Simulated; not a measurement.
# La2Fe2As2O2, a composed functional: a self-consistent calculation at fixed positions

Program: an electronic-structure code (development build), plane waves with its own PAW datasets. The cell is strained, with displaced atoms. It was generated, and needn't be a real material.

## Input

Lengths are in Å, energies in eV and positions fractional. Keys for the starting density, mixing and convergence are left out.

```yaml
crystal:
  lattice:
    - [4.065982, -0.041096, -0.001031]
    - [-0.041096, 4.017666, -0.04672]
    - [-0.002234, -0.101199, 8.961644]
  atoms:
    - { symbol: La, position: [0.235684, 0.251243, 0.140791] }
    - { symbol: La, position: [0.728368, 0.724668, 0.858327] }
    - { symbol: Fe, position: [0.761246, 0.263321, 0.509059] }
    - { symbol: Fe, position: [0.254466, 0.752683, 0.501987] }
    - { symbol: As, position: [0.248733, 0.239537, 0.646957] }
    - { symbol: As, position: [0.751711, 0.735878, 0.342929] }
    - { symbol: O, position: [0.718682, 0.248807, 0.001552] }
    - { symbol: O, position: [0.233377, 0.751542, 0.005005] }
kpoints:
  mp_grid: { grid: [3, 3, 1], shift: [0, 0, 0] }
magnetization:
  spin_polarized: false
scf:
  occupations: { method: methfessel_paxton, width: 0.0498 }
hamiltonian:
  pseudopotentials: { kind: paw }
  xc:
    exchange: hjs_pbesol
    correlation: pbesol
    exx: { coeff: 0.161, omega: 0.267 }
basis:
  ecutwfc: 420
```

## Result

The hybrid ran on the mesh above. Its free energy and density were then corrected to a 5×5×2 mesh, by adding the change that a PBEsol run showed between the two meshes.

- Free energy: -32040.4288 eV per cell, -4005.0536 eV per atom (its zero depends on the PAW datasets)
- Valence electrons: 96
- k-points at the start of the run: 5
- Spin: not polarised

Electrons near each atom are the smooth valence density's integral over a sphere (radii in Å: La 1.40, Fe 1.40, As 1.40, O 0.95). The spheres may overlap, only waves up to 11 Å⁻¹ are summed, and the values aren't ionic charges.

| Atom | Electrons |
|---|---|
| La 1 | 8.25 |
| La 2 | 8.20 |
| Fe 3 | 15.75 |
| Fe 4 | 15.75 |
| As 5 | 14.32 |
| As 6 | 14.16 |
| O 7 | 5.72 |
| O 8 | 5.71 |

Long-wave Fourier components of the smooth valence density, as its integral over the cell times exp(-iG·r), in electrons:

| h k l | d, Å | Re | Im |
|---|---|---|---|
| 0 0 1 | 8.960 | -23.3 | 0.32 |
| 0 0 2 | 4.480 | 27.2 | -2.89 |
| 1 0 0 | 4.065 | 0.04 | -0.14 |
| 0 1 0 | 4.016 | -2.06 | -0.06 |
| 1 0 -1 | 3.703 | -10.8 | 1.49 |
| 1 0 1 | 3.701 | 8.21 | -0.43 |
| 0 1 -1 | 3.697 | -10.3 | -0.26 |
| 0 1 1 | 3.634 | 11.3 | 1.20 |
| 0 1 -2 | 3.025 | 27.3 | 0.81 |
| 1 0 -2 | 3.012 | 26.0 | -0.43 |
| 1 0 2 | 3.009 | -25.9 | -2.37 |
| 0 0 3 | 2.987 | -1.35 | 3.59 |
| 0 1 2 | 2.957 | -27.4 | -3.02 |
| 1 -1 0 | 2.887 | -4.13 | -2.65 |

This state isn't known to be the ground state.
